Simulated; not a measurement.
# InS2K, PBE: a self-consistent calculation at fixed positions

Program: an electronic-structure code (development build), plane waves with its own PAW datasets. The cell is a known structure type with other elements put in, then strained and with its atoms displaced. It was generated, and needn't be a real material.

## Input

Lengths are in Å, energies in eV and positions fractional. Keys for the starting density, mixing and convergence are left out.

```yaml
crystal:
  lattice:
    - [1.970098, 3.463825, 0.032383]
    - [-2.121306, 3.551125, 0.07619]
    - [-0.030238, -2.222923, 7.699981]
  atoms:
    - { symbol: In, position: [0.493461, 0.518604, 0.502871] }
    - { symbol: S, position: [0.238111, 0.236944, 0.699424] }
    - { symbol: S, position: [0.775827, 0.771535, 0.303189] }
    - { symbol: K, position: [0.003412, 0.982048, 0.005511] }
kpoints:
  mp_grid: { grid: [5, 5, 3], shift: [0.0, 0.0, 0.5] }
magnetization:
  spin_polarized: false
scf:
  occupations: { method: fermi_dirac }
  lower_state_search: "off"
hamiltonian:
  pseudopotentials: { kind: paw }
  xc: pbe
basis:
  ecutwfc: 420
```

## Result

- Free energy: -8943.1252 eV per cell, -2235.7813 eV per atom (its zero depends on the PAW datasets)
- Energy extrapolated to zero smearing: -8943.1251 eV per cell
- Valence electrons: 34
- k-points at the start of the run: 38
- Spin: not polarised

Electrons near each atom are the smooth valence density's integral over a sphere (radii in Å: In 1.40, S 1.32, K 1.40). The spheres may overlap, only waves up to 11 Å⁻¹ are summed, and the values aren't ionic charges.

| Atom | Electrons |
|---|---|
| In 1 | 11.18 |
| S 2 | 5.21 |
| S 3 | 5.22 |
| K 4 | 7.83 |

Long-wave Fourier components of the smooth valence density, as the integral over the cell of the density times exp(-iG·r), in electrons:

| h k l | d, Å | Re | Im |
|---|---|---|---|
| 0 0 1 | 7.732 | -7.21 | -0.04 |
| 0 0 2 | 3.866 | 9.01 | -0.64 |
| 0 1 0 | 3.574 | -1.99 | 1.63 |
| 1 1 -1 | 3.450 | -2.06 | 1.15 |
| 1 0 0 | 3.428 | -1.88 | -0.49 |
| 0 1 -1 | 3.405 | 7.46 | 0.12 |
| 1 1 0 | 3.382 | 7.52 | 0.33 |
| 1 0 -1 | 3.325 | 7.51 | 0.78 |
| 0 1 1 | 3.104 | 17.9 | -0.80 |
| 1 0 1 | 2.973 | 17.2 | -0.36 |
| 1 1 -2 | 2.960 | 17.0 | 0.25 |
| 1 1 1 | 2.837 | 0.14 | 0.75 |
| 0 1 -2 | 2.799 | 0.01 | 1.40 |
| 1 0 -2 | 2.781 | -0.01 | -0.39 |

This state isn't known to be the ground state.
